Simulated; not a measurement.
# C, PBE: a self-consistent calculation at fixed positions

Program: an electronic-structure code (development build), plane waves with its own PAW datasets. The system is an isolated atom, molecule or cluster in a periodic box.

## Input

Lengths are in Å, energies in eV and positions fractional. Keys for the starting density, mixing and convergence are left out.

```yaml
crystal:
  lattice:
    - [11.734467, 0.0, 0.0]
    - [0.0, 11.083206, 0.0]
    - [0.0, 0.0, 11.531335]
  atoms:
    - { symbol: C, position: [0.722281, 0.94042, 0.696601] }
kpoints:
  mp_grid: { grid: [1, 1, 1], shift: [0.0, 0.0, 0.0] }
magnetization:
  spin_polarized: false
scf:
  occupations: { method: fermi_dirac, width: 0.0785 }
  lower_state_search: "off"
hamiltonian:
  pseudopotentials: { kind: paw }
  xc: pbe
basis:
  ecutwfc: 420
```

## Result

- Free energy: -242.0082 eV per cell, -242.0082 eV per atom (its zero depends on the PAW datasets)
- Energy extrapolated to zero smearing: -241.8583 eV per cell
- Valence electrons: 4
- k-points at the start of the run: 1
- Spin: not polarised

Electrons near each atom are the smooth valence density's integral over a sphere (radii in Å: C 1.06). The spheres may overlap, only waves up to 11 Å⁻¹ are summed, and the values aren't ionic charges.

| Atom | Electrons |
|---|---|
| C 1 | 2.86 |

Long-wave Fourier components of the smooth valence density, as its integral over the cell times exp(-iG·r), in electrons:

| h k l | d, Å | Re | Im |
|---|---|---|---|
| 1 0 0 | 11.735 | -0.66 | 3.76 |
| 0 0 1 | 11.531 | -1.25 | 3.59 |
| 0 1 0 | 11.083 | 3.53 | 1.39 |
| 1 0 1 | 8.225 | -3.17 | -1.77 |
| 1 0 -1 | 8.225 | 3.58 | -0.58 |
| 1 1 0 | 8.057 | -1.89 | 3.09 |
| 1 -1 0 | 8.057 | 0.72 | 3.55 |
| 0 1 1 | 7.991 | -2.35 | 2.74 |
| 0 1 -1 | 7.991 | 0.14 | -3.61 |
| 1 1 1 | 6.605 | -2.19 | -2.67 |
| 1 1 -1 | 6.605 | 3.37 | 0.73 |
| 1 -1 1 | 6.605 | -3.42 | -0.47 |
| 1 -1 -1 | 6.605 | 2.97 | -1.76 |
| 2 0 0 | 5.867 | -3.12 | -1.13 |

This state isn't known to be the ground state.
